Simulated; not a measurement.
# SrV2, a composed functional: a self-consistent calculation at fixed positions

Program: an electronic-structure code (development build), plane waves with its own PAW datasets. The cell is a known structure type with other elements put in, at an estimated volume. It was generated, and needn't be a real material.

## Input

Lengths are in Å, energies in eV and positions fractional. Keys for the starting density, mixing and convergence are left out.

```yaml
crystal:
  lattice:
    - [2.602026, 4.506838, 0.0]
    - [-2.602026, 4.506838, 0.0]
    - [0.0, 0.0, 4.962949]
  atoms:
    - { symbol: Sr, position: [0.0, 0.0, 0.0] }
    - { symbol: V, position: [0.3333, 0.3334, 0.5] }
    - { symbol: V, position: [0.6667, 0.6666, 0.5] }
kpoints:
  mp_grid: { grid: [4, 4, 4], shift: [0.0, 0.0, 0.0] }
magnetization:
  spin_polarized: false
scf:
  occupations: { method: fermi_dirac, width: 0.015 }
  lower_state_search: "off"
hamiltonian:
  pseudopotentials: { kind: paw }
  xc:
    exchange: { pbe: { weight: 1.0, kappa: 1.25, mu: 0.1415 } }
    correlation: { pbe: { weight: 1.0, beta: 0.0806 } }
basis:
  ecutwfc: 420
```

## Result

- Free energy: -9261.8721 eV per cell, -3087.2907 eV per atom (its zero depends on the PAW datasets)
- Energy extrapolated to zero smearing: -9261.8689 eV per cell
- Valence electrons: 36
- k-points at the start of the run: 21
- Spin: not polarised

Electrons near each atom are the smooth valence density's integral over a sphere (radii in Å: Sr 1.40, V 1.40). The spheres may overlap, only waves up to 11 Å⁻¹ are summed, and the values aren't ionic charges.

| Atom | Electrons |
|---|---|
| Sr 1 | 7.91 |
| V 2 | 11.56 |
| V 3 | 11.56 |

Long-wave Fourier components of the smooth valence density, as its integral over the cell times exp(-iG·r), in electrons:

| h k l | d, Å | Re | Im |
|---|---|---|---|
| 0 0 1 | 4.963 | -14.4 | 0.00 |
| 0 1 0 | 4.507 | -3.74 | 0.00 |
| 1 0 0 | 4.507 | -3.72 | 0.00 |
| 1 1 0 | 4.507 | -3.72 | 0.00 |
| 0 1 1 | 3.336 | 13.9 | 0.00 |
| 0 1 -1 | 3.336 | 13.9 | 0.00 |
| 1 0 1 | 3.336 | 13.9 | 0.00 |
| 1 0 -1 | 3.336 | 13.9 | 0.00 |
| 1 1 1 | 3.336 | 13.9 | 0.00 |
| 1 1 -1 | 3.336 | 13.9 | 0.00 |
| 1 2 0 | 2.602 | 18.5 | 0.00 |
| 1 -1 0 | 2.602 | 18.5 | 0.00 |
| 2 1 0 | 2.602 | 18.5 | 0.00 |
| 0 0 2 | 2.482 | 18.2 | 0.00 |

This state isn't known to be the ground state.
